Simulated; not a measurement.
# PbF3Zr, a composed functional: a self-consistent calculation at fixed positions

Program: an electronic-structure code (development build), plane waves with its own PAW datasets. The cell is a known structure type with other elements put in, then strained and with its atoms displaced. It was generated, and needn't be a real material.

## Input

Lengths are in Å, energies in eV and positions fractional. Keys for the starting density, mixing and convergence are left out.

```yaml
crystal:
  lattice:
    - [3.088946, 3.060037, -0.00088]
    - [3.004288, -2.97548, -0.061234]
    - [0.043596, -0.04231, -4.159703]
  atoms:
    - { symbol: Pb, position: [0.01473, 0.020583, 0.003067] }
    - { symbol: F, position: [0.491123, 0.032226, 0.509531] }
    - { symbol: F, position: [0.974168, 0.53289, 0.499699] }
    - { symbol: F, position: [0.470827, 0.521229, 0.004649] }
    - { symbol: Zr, position: [0.475591, 0.509315, 0.50611] }
kpoints:
  mp_grid: { grid: [4, 4, 4], shift: [0.0, 0.5, 0.5] }
magnetization:
  spin_polarized: false
scf:
  occupations: { method: fermi_dirac }
  lower_state_search: "off"
hamiltonian:
  pseudopotentials: { kind: paw }
  xc:
    exchange: { pbe: { weight: 1.0, kappa: 1.049, mu: 0.1763 } }
    correlation: pbe
basis:
  ecutwfc: 420
```

## Result

- Free energy: -18411.5792 eV per cell, -3682.3158 eV per atom (its zero depends on the PAW datasets)
- Energy extrapolated to zero smearing: -18411.4855 eV per cell
- Valence electrons: 47
- k-points at the start of the run: 32
- Spin: not polarised

Electrons near each atom are the smooth valence density's integral over a sphere (radii in Å: Pb 1.40, F 0.96, Zr 1.40). The spheres may overlap, only waves up to 11 Å⁻¹ are summed, and the values aren't ionic charges.

| Atom | Electrons |
|---|---|
| Pb 1 | 11.96 |
| F 2 | 6.75 |
| F 3 | 6.72 |
| F 4 | 6.76 |
| Zr 5 | 10.26 |

Long-wave Fourier components of the smooth valence density, as its integral over the cell times exp(-iG·r), in electrons:

| h k l | d, Å | Re | Im |
|---|---|---|---|
| 1 0 0 | 4.348 | -4.11 | -2.64 |
| 0 1 0 | 4.227 | -4.22 | 0.02 |
| 0 0 1 | 4.158 | -4.21 | 0.29 |
| 1 1 0 | 3.045 | 7.91 | 0.22 |
| 1 -1 0 | 3.016 | 8.09 | -0.15 |
| 0 1 1 | 3.008 | 7.99 | -0.49 |
| 1 0 1 | 3.006 | 7.96 | -1.89 |
| 1 0 -1 | 3.005 | 7.93 | -0.81 |
| 0 1 -1 | 2.922 | 7.48 | -0.68 |
| 1 1 1 | 2.482 | 15.5 | -2.79 |
| 1 -1 -1 | 2.466 | 15.0 | 4.05 |
| 1 1 -1 | 2.433 | 15.4 | -2.03 |
| 1 -1 1 | 2.418 | 14.9 | 3.34 |
| 2 0 0 | 2.174 | 20.9 | 3.65 |

This state isn't known to be the ground state.
